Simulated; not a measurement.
# BrBi2O4I, a composed functional: a self-consistent calculation at fixed positions

Program: an electronic-structure code (development build), plane waves with its own PAW datasets. The cell is a known structure type with other elements put in, at an estimated volume. It was generated, and needn't be a real material.

## Input

Lengths are in Å, energies in eV and positions fractional. Keys for the starting density, mixing and convergence are left out.

```yaml
crystal:
  lattice:
    - [3.967681, 0.0, 0.0]
    - [0.0, 3.967681, 0.0]
    - [0.0, 0.0, 9.680427]
  atoms:
    - { symbol: Br, position: [0.0, 0.0, 0.0] }
    - { symbol: Bi, position: [0.5, 0.5, 0.7396] }
    - { symbol: Bi, position: [0.5, 0.5, 0.2604] }
    - { symbol: O, position: [0.5, 0.0, 0.856] }
    - { symbol: O, position: [0.0, 0.5, 0.856] }
    - { symbol: O, position: [0.5, 0.0, 0.144] }
    - { symbol: O, position: [0.0, 0.5, 0.144] }
    - { symbol: I, position: [0.0, 0.0, 0.5] }
kpoints:
  mp_grid: { grid: [3, 3, 1], shift: [0, 0, 0] }
magnetization:
  spin_polarized: false
scf:
  occupations: { method: fermi_dirac, width: 0.077 }
hamiltonian:
  pseudopotentials: { kind: paw }
  xc:
    exchange: pbe
    correlation: pbe
    exx: { coeff: 0.269, omega: 0.124 }
basis:
  ecutwfc: 420
```

## Result

The hybrid ran on the mesh above. Its free energy and density were then corrected to a 5×5×2 mesh, by adding the change that a PBE run showed between the two meshes.

- Free energy: -37362.3318 eV per cell, -4670.2915 eV per atom (its zero depends on the PAW datasets)
- Valence electrons: 78
- k-points at the start of the run: 3
- Spin: not polarised

Electrons near each atom are the smooth valence density's integral over a sphere (radii in Å: Br 1.40, Bi 1.40, O 0.95, I 1.40). The spheres may overlap, only waves up to 11 Å⁻¹ are summed, and the values aren't ionic charges.

| Atom | Electrons |
|---|---|
| Br 1 | 5.61 |
| Bi 2 | 12.61 |
| Bi 3 | 12.61 |
| O 4 | 5.54 |
| O 5 | 5.54 |
| O 6 | 5.54 |
| O 7 | 5.54 |
| I 8 | 15.14 |

Long-wave Fourier components of the smooth valence density, as its integral over the cell times exp(-iG·r), in electrons:

| h k l | d, Å | Re | Im |
|---|---|---|---|
| 0 0 1 | 9.680 | 2.97 | 0.00 |
| 0 0 2 | 4.840 | -8.80 | 0.00 |
| 0 1 0 | 3.968 | -3.44 | 0.00 |
| 1 0 0 | 3.968 | -3.44 | 0.00 |
| 0 1 1 | 3.671 | -6.92 | 0.00 |
| 0 1 -1 | 3.671 | -6.92 | 0.00 |
| 1 0 1 | 3.671 | -6.92 | 0.00 |
| 1 0 -1 | 3.671 | -6.92 | 0.00 |
| 0 0 3 | 3.227 | -21.3 | 0.00 |
| 0 1 2 | 3.068 | 28.9 | 0.00 |
| 0 1 -2 | 3.068 | 28.9 | 0.00 |
| 1 0 2 | 3.068 | 28.9 | 0.00 |
| 1 0 -2 | 3.068 | 28.9 | 0.00 |
| 1 1 0 | 2.806 | 9.20 | 0.00 |

This state isn't known to be the ground state.
